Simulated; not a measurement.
# O4S6, PBE: a self-consistent calculation at fixed positions

Program: an electronic-structure code (development build), plane waves with its own PAW datasets. The cell is a known structure type with other elements put in, then strained and with its atoms displaced. It was generated, and needn't be a real material.

## Input

Lengths are in Å, energies in eV and positions fractional. Keys for the starting density, mixing and convergence are left out.

```yaml
crystal:
  lattice:
    - [3.155204, 4.359949, 0.003872]
    - [3.154735, -4.35961, 0.001766]
    - [-0.005724, -0.001547, -6.386007]
  atoms:
    - { symbol: O, position: [0.102955, 0.908481, 0.054206] }
    - { symbol: O, position: [0.911529, 0.105588, 0.542452] }
    - { symbol: S, position: [0.786172, 0.215901, 0.998756] }
    - { symbol: S, position: [0.210329, 0.783281, 0.497198] }
    - { symbol: S, position: [0.06559, 0.397125, 0.171778] }
    - { symbol: S, position: [0.926906, 0.593783, 0.667213] }
    - { symbol: S, position: [0.592199, 0.905224, 0.171027] }
    - { symbol: S, position: [0.419132, 0.079557, 0.677587] }
    - { symbol: O, position: [0.57078, 0.418978, 0.329165] }
    - { symbol: O, position: [0.417423, 0.581509, 0.833427] }
kpoints:
  mp_grid: { grid: [4, 4, 3], shift: [0.5, 0.5, 0.0] }
magnetization:
  spin_polarized: false
scf:
  occupations: { method: fermi_dirac }
  lower_state_search: "off"
hamiltonian:
  pseudopotentials: { kind: paw }
  xc: pbe
basis:
  ecutwfc: 420
```

## Result

- Free energy: -7658.9405 eV per cell, -765.8940 eV per atom (its zero depends on the PAW datasets)
- Energy extrapolated to zero smearing: -7658.7348 eV per cell
- Valence electrons: 60
- k-points at the start of the run: 24
- Spin: not polarised

Electrons near each atom are the smooth valence density's integral over a sphere (radii in Å: O 0.95, S 1.32). The spheres may overlap, only waves up to 11 Å⁻¹ are summed, and the values aren't ionic charges.

| Atom | Electrons |
|---|---|
| O 1 | 5.20 |
| O 2 | 5.19 |
| S 3 | 5.73 |
| S 4 | 5.68 |
| S 5 | 5.28 |
| S 6 | 5.26 |
| S 7 | 5.07 |
| S 8 | 5.09 |
| O 9 | 5.20 |
| O 10 | 5.20 |

Long-wave Fourier components of the smooth valence density, as its integral over the cell times exp(-iG·r), in electrons:

| h k l | d, Å | Re | Im |
|---|---|---|---|
| 0 0 1 | 6.386 | 0.06 | -0.49 |
| 1 0 0 | 5.112 | 1.83 | -0.30 |
| 0 1 0 | 5.112 | 1.51 | -0.22 |
| 1 -1 0 | 4.360 | -5.00 | 0.45 |
| 1 0 -1 | 3.994 | -3.54 | -0.34 |
| 0 1 -1 | 3.993 | 3.14 | 0.94 |
| 0 1 1 | 3.988 | -2.67 | 0.63 |
| 1 0 1 | 3.987 | 2.50 | -0.93 |
| 1 -1 -1 | 3.602 | 0.06 | 4.20 |
| 1 -1 1 | 3.600 | 0.03 | 2.52 |
| 0 0 2 | 3.193 | 2.20 | -6.38 |
| 1 1 0 | 3.155 | 12.7 | -0.74 |
| 1 1 -1 | 2.831 | 0.54 | -0.08 |
| 1 1 1 | 2.827 | -0.47 | -0.95 |

This state isn't known to be the ground state.
